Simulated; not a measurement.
# S4Nb2Na2, r2SCAN: a self-consistent calculation at fixed positions

Program: an electronic-structure code (development build), plane waves with its own PAW datasets. The cell is strained, with displaced atoms. It was generated, and needn't be a real material.

## Input

Lengths are in Å, energies in eV and positions fractional. Keys for the starting density, mixing and convergence are left out.

```yaml
crystal:
  lattice:
    - [1.706606, 2.976968, -0.026064]
    - [-1.688413, 2.966464, -0.010411]
    - [-0.067521, -0.090842, 14.856874]
  atoms:
    - { symbol: S, position: [0.292784, 0.32, 0.136861] }
    - { symbol: S, position: [0.675527, 0.671386, 0.64023] }
    - { symbol: S, position: [0.330568, 0.324783, 0.358901] }
    - { symbol: S, position: [0.698627, 0.638675, 0.857733] }
    - { symbol: Nb, position: [0.00824, 0.959633, 0.248209] }
    - { symbol: Nb, position: [0.017938, 0.010108, 0.752932] }
    - { symbol: Na, position: [0.00293, 0.997463, 0.005949] }
    - { symbol: Na, position: [0.987864, 0.010779, 0.493284] }
kpoints:
  mp_grid: { grid: [6, 6, 2], shift: [0.0, 0.5, 0.0] }
magnetization:
  spin_polarized: false
scf:
  occupations: { method: fermi_dirac, width: 0.0333 }
  lower_state_search: "off"
hamiltonian:
  pseudopotentials: { kind: paw }
  xc: r2scan
basis:
  ecutwfc: 500
```

## Result

- Free energy: -15738.7148 eV per cell, -1967.3394 eV per atom (its zero depends on the PAW datasets)
- Energy extrapolated to zero smearing: -15738.7148 eV per cell
- Valence electrons: 68
- k-points at the start of the run: 36
- Spin: not polarised

Electrons near each atom are the smooth valence density's integral over a sphere (radii in Å: S 1.32, Nb 1.40, Na 1.40). The spheres may overlap, only waves up to 11 Å⁻¹ are summed, and the values aren't ionic charges.

| Atom | Electrons |
|---|---|
| S 1 | 5.48 |
| S 2 | 5.43 |
| S 3 | 5.48 |
| S 4 | 5.52 |
| Nb 5 | 11.24 |
| Nb 6 | 11.29 |
| Na 7 | 8.32 |
| Na 8 | 8.30 |

Long-wave Fourier components of the smooth valence density, as the integral over the cell of the density times exp(-iG·r), in electrons:

| h k l | d, Å | Re | Im |
|---|---|---|---|
| 0 0 1 | 14.856 | 0.43 | -0.57 |
| 0 0 2 | 7.428 | -10.3 | 0.16 |
| 0 0 3 | 4.952 | -0.76 | -2.15 |
| 0 0 4 | 3.714 | 17.2 | -0.64 |
| 1 1 0 | 2.971 | 20.1 | -0.30 |
| 0 0 5 | 2.971 | 0.87 | -2.73 |
| 1 0 0 | 2.956 | 22.5 | -0.70 |
| 0 1 0 | 2.940 | 21.0 | 0.49 |
| 1 1 -1 | 2.921 | -8.63 | -0.30 |
| 1 1 1 | 2.907 | 8.40 | -0.45 |
| 1 0 -1 | 2.906 | 7.42 | -0.16 |
| 1 0 1 | 2.891 | -5.78 | -1.36 |
| 0 1 1 | 2.885 | -4.51 | -0.50 |
| 0 1 -1 | 2.883 | 4.43 | 1.09 |

This state isn't known to be the ground state.
